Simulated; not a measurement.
# Tm2B2, r2SCAN: a self-consistent calculation at fixed positions

Program: an electronic-structure code (development build), plane waves with its own PAW datasets. The cell is a known structure type with other elements put in, at an estimated volume. It was generated, and needn't be a real material.

## Input

Lengths are in Å, energies in eV and positions fractional. Keys for the starting density, mixing and convergence are left out.

```yaml
crystal:
  lattice:
    - [2.53835138, 2.53835138, 5.07670275]
    - [-2.53835138, 2.53835138, 0.0]
    - [2.53835138, 2.53835138, 0.0]
  atoms:
    - { symbol: Tm, position: [0.0, 0.0, 0.0], spin: 2.0 }
    - { symbol: Tm, position: [0.5, 0.5, 0.0], spin: -2.0 }
    - { symbol: B, position: [0.0, 0.5, 0.5], spin: 0.0 }
    - { symbol: B, position: [0.5, 0.0, 0.5], spin: 0.0 }
kpoints:
  mp_grid: { grid: [4, 5, 6], shift: [0.0, 0.5, 0.5] }
magnetization:
  spin_polarized: true
scf:
  occupations: { method: fermi_dirac }
hamiltonian:
  pseudopotentials: { kind: paw }
  xc: r2scan
basis:
  ecutwfc: 500
```

## Result

- Free energy: -26157.2352 eV per cell, -6539.3088 eV per atom (its zero depends on the PAW datasets)
- Energy extrapolated to zero smearing: -26157.1335 eV per cell
- Valence electrons: 52
- k-points at the start of the run: 60 (the crystal's symmetry wasn't imposed)
- Spin: collinear
- Total spin moment of the cell: about 0.1 μB

Electrons near each atom are the smooth valence density's integral over a sphere (radii in Å: Tm 1.40, B 1.15). The spheres may overlap, only waves up to 11 Å⁻¹ are summed, and the values aren't ionic charges. The spin moments are the program's own, from other spheres that don't overlap.

| Atom | Electrons | Spin moment, μB |
|---|---|---|
| Tm 1 | 20.91 | 1.78 |
| Tm 2 | 20.90 | -1.77 |
| B 3 | 2.64 | -0.04 |
| B 4 | 2.64 | 0.07 |

Long-wave Fourier components of the smooth valence density, as its integral over the cell times exp(-iG·r), in electrons:

| h k l | d, Å | Re | Im |
|---|---|---|---|
| 0 0 1 | 2.931 | 28.1 | 0.00 |
| 1 1 0 | 2.931 | 28.1 | 0.00 |
| 1 -1 0 | 2.931 | 28.1 | 0.00 |
| 2 0 1 | 2.931 | 28.1 | 0.00 |
| 1 1 1 | 2.538 | 30.0 | 0.00 |
| 1 -1 1 | 2.538 | 30.0 | 0.00 |
| 2 0 0 | 2.538 | 30.0 | 0.00 |
| 0 2 0 | 1.795 | 20.9 | 0.00 |
| 2 0 2 | 1.795 | 20.9 | 0.00 |
| 1 1 -1 | 1.795 | 20.9 | 0.00 |
| 1 -1 -1 | 1.795 | 20.9 | 0.00 |
| 3 1 1 | 1.795 | 20.9 | 0.00 |
| 3 -1 1 | 1.795 | 20.9 | 0.00 |
| 1 0 2 | 1.692 | -0.03 | 0.00 |

This state isn't known to be the ground state. An open f shell has many self-consistent states, and a run often ends in a higher one.
